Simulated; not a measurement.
# O8Ba4As4Li8I4Cl4, RPBE: a self-consistent calculation at fixed positions

Program: an electronic-structure code (development build), plane waves with its own PAW datasets. The cell is a stack of two films. It was generated, and needn't be a real material.

## Input

Lengths are in Å, energies in eV and positions fractional. Keys for the starting density, mixing and convergence are left out.

```yaml
crystal:
  lattice:
    - [7.330767, -0.165212, -0.146674]
    - [-0.18248, 7.952953, -0.151347]
    - [-0.283411, -0.264768, 13.96317]
  atoms:
    - { symbol: O, position: [0.37118, 0.436515, 0.046392] }
    - { symbol: O, position: [0.812303, 0.309662, 0.24058] }
    - { symbol: O, position: [0.381066, 0.82062, 0.239089] }
    - { symbol: O, position: [0.808441, 0.926006, 0.047273] }
    - { symbol: Ba, position: [0.466885, 0.774015, 0.044628] }
    - { symbol: Ba, position: [0.724704, 0.959919, 0.233771] }
    - { symbol: Ba, position: [0.453648, 0.468497, 0.242284] }
    - { symbol: Ba, position: [0.726639, 0.26455, 0.045078] }
    - { symbol: O, position: [0.363937, 0.127609, 0.33294] }
    - { symbol: O, position: [0.83186, 0.619693, 0.144284] }
    - { symbol: O, position: [0.828601, 0.616118, 0.335425] }
    - { symbol: O, position: [0.360901, 0.121312, 0.142045] }
    - { symbol: As, position: [0.243313, 0.242075, 0.050176] }
    - { symbol: As, position: [0.95387, 0.489359, 0.236794] }
    - { symbol: As, position: [0.231185, 0.995161, 0.240286] }
    - { symbol: As, position: [0.953574, 0.745748, 0.043731] }
    - { symbol: Li, position: [0.868482, 0.349139, 0.859124] }
    - { symbol: Li, position: [0.678253, 0.102204, 0.604299] }
    - { symbol: Li, position: [0.610825, 0.643857, 0.567866] }
    - { symbol: Li, position: [0.794911, 0.896912, 0.886279] }
    - { symbol: Li, position: [0.371381, 0.147167, 0.801591] }
    - { symbol: Li, position: [0.179161, 0.400108, 0.483684] }
    - { symbol: Li, position: [0.104667, 0.850432, 0.523164] }
    - { symbol: Li, position: [0.299868, 0.607787, 0.771338] }
    - { symbol: I, position: [0.698673, 0.624446, 0.772795] }
    - { symbol: I, position: [0.774167, 0.372249, 0.488656] }
    - { symbol: I, position: [0.202688, 0.874693, 0.882627] }
    - { symbol: I, position: [0.275249, 0.13136, 0.600259] }
    - { symbol: Cl, position: [0.703207, 0.126553, 0.784772] }
    - { symbol: Cl, position: [0.767911, 0.874745, 0.504791] }
    - { symbol: Cl, position: [0.209071, 0.381675, 0.872611] }
    - { symbol: Cl, position: [0.274016, 0.621666, 0.587182] }
kpoints:
  mp_grid: { grid: [3, 3, 2], shift: [0.5, 0.5, 0.5] }
magnetization:
  spin_polarized: false
scf:
  occupations: { method: fermi_dirac, width: 0.1296 }
  lower_state_search: "off"
hamiltonian:
  pseudopotentials: { kind: paw }
  xc: rpbe
basis:
  ecutwfc: 420
```

## Result

- Free energy: -83929.1348 eV per cell, -2622.7855 eV per atom (its zero depends on the PAW datasets)
- Energy extrapolated to zero smearing: -83929.0743 eV per cell
- Valence electrons: 268
- k-points at the start of the run: 9
- Spin: not polarised

Electrons near each atom are the smooth valence density's integral over a sphere (radii in Å: O 0.95, Ba 1.40, As 1.40, Li 1.40, I 1.40, Cl 1.28). The spheres may overlap, only waves up to 11 Å⁻¹ are summed, and the values aren't ionic charges.

| Atom | Electrons |
|---|---|
| O 1 | 5.69 |
| O 2 | 5.72 |
| O 3 | 5.68 |
| O 4 | 5.70 |
| Ba 5 | 7.40 |
| Ba 6 | 7.34 |
| Ba 7 | 7.32 |
| Ba 8 | 7.36 |
| O 9 | 5.56 |
| O 10 | 5.67 |
| O 11 | 5.51 |
| O 12 | 5.71 |
| As 13 | 14.71 |
| As 14 | 14.81 |
| As 15 | 14.64 |
| As 16 | 14.37 |
| Li 17 | 2.66 |
| Li 18 | 2.59 |
| Li 19 | 2.66 |
| Li 20 | 2.66 |
| Li 21 | 2.61 |
| Li 22 | 2.51 |
| Li 23 | 2.54 |
| Li 24 | 2.58 |
| I 25 | 15.16 |
| I 26 | 15.14 |
| I 27 | 15.22 |
| I 28 | 15.17 |
| Cl 29 | 6.27 |
| Cl 30 | 6.26 |
| Cl 31 | 6.27 |
| Cl 32 | 6.27 |

Long-wave Fourier components of the smooth valence density, as its integral over the cell times exp(-iG·r), in electrons:

| h k l | d, Å | Re | Im |
|---|---|---|---|
| 0 0 1 | 13.947 | 35.9 | -32.4 |
| 0 1 0 | 7.942 | -0.08 | -0.82 |
| 1 0 0 | 7.320 | 3.95 | -3.73 |
| 0 1 -1 | 7.021 | 15.4 | 14.1 |
| 0 0 2 | 6.973 | -3.86 | -26.2 |
| 0 1 1 | 6.788 | 0.34 | 19.0 |
| 1 0 -1 | 6.596 | 3.93 | -5.78 |
| 1 0 1 | 6.373 | 10.3 | -24.8 |
| 1 -1 0 | 5.512 | 7.01 | -49.8 |
| 0 1 -2 | 5.346 | 13.4 | -5.07 |
| 1 1 0 | 5.262 | -29.9 | -25.5 |
| 1 0 -2 | 5.157 | 18.6 | -10.5 |
| 0 1 2 | 5.141 | -7.35 | -12.9 |
| 1 -1 -1 | 5.133 | 28.5 | -15.0 |

This state isn't known to be the ground state.
